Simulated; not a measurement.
# Li2Ni3, LDA: a self-consistent calculation at fixed positions

Program: an electronic-structure code (development build), plane waves with its own PAW datasets. The cell is a known structure type with other elements put in, then strained and with its atoms displaced. It was generated, and needn't be a real material.

## Input

Lengths are in Å, energies in eV and positions fractional. Keys for the starting density, mixing and convergence are left out.

```yaml
crystal:
  lattice:
    - [2.674178, 1.561584, 2.08696]
    - [-2.715764, 1.497517, 2.184975]
    - [-0.076277, -3.01287, 2.102673]
  atoms:
    - { symbol: Li, position: [0.725233, 0.742923, 0.727244] }
    - { symbol: Li, position: [0.264991, 0.251683, 0.269595] }
    - { symbol: Ni, position: [0.761152, 0.23496, 0.984937] }
    - { symbol: Ni, position: [0.005499, 0.750434, 0.243161] }
    - { symbol: Ni, position: [0.236196, 0.988992, 0.755905] }
kpoints:
  mp_grid: { grid: [5, 5, 5], shift: [0.0, 0.5, 0.5] }
magnetization:
  spin_polarized: false
scf:
  occupations: { method: fermi_dirac }
  lower_state_search: "off"
hamiltonian:
  pseudopotentials: { kind: paw }
  xc: lda
basis:
  ecutwfc: 420
```

## Result

- Free energy: -17719.1550 eV per cell, -3543.8310 eV per atom (its zero depends on the PAW datasets)
- Energy extrapolated to zero smearing: -17719.0556 eV per cell
- Valence electrons: 60
- k-points at the start of the run: 63
- Spin: not polarised

Electrons near each atom are the smooth valence density's integral over a sphere (radii in Å: Li 1.40, Ni 1.38). The spheres may overlap, only waves up to 11 Å⁻¹ are summed, and the values aren't ionic charges.

| Atom | Electrons |
|---|---|
| Li 1 | 4.45 |
| Li 2 | 4.38 |
| Ni 3 | 17.99 |
| Ni 4 | 18.06 |
| Ni 5 | 18.13 |

Long-wave Fourier components of the smooth valence density, as its integral over the cell times exp(-iG·r), in electrons:

| h k l | d, Å | Re | Im |
|---|---|---|---|
| 0 1 0 | 3.792 | 16.3 | 1.10 |
| 1 0 0 | 3.731 | 16.7 | -0.51 |
| 0 0 1 | 3.671 | 15.4 | 1.40 |
| 1 -1 0 | 2.693 | -9.34 | -23.5 |
| 1 0 -1 | 2.667 | -6.09 | 23.8 |
| 0 1 1 | 2.664 | 11.3 | 0.65 |
| 1 1 0 | 2.627 | 11.7 | 0.29 |
| 0 1 -1 | 2.612 | -7.84 | -24.5 |
| 1 0 1 | 2.569 | 9.00 | 0.49 |
| 1 -1 -1 | 2.215 | -11.1 | 1.45 |
| 1 1 -1 | 2.149 | -10.9 | -2.00 |
| 1 -1 1 | 2.130 | -11.7 | 0.42 |
| 1 1 1 | 2.124 | 33.6 | 2.71 |
| 0 2 0 | 1.896 | -12.7 | -0.53 |

This state isn't known to be the ground state.
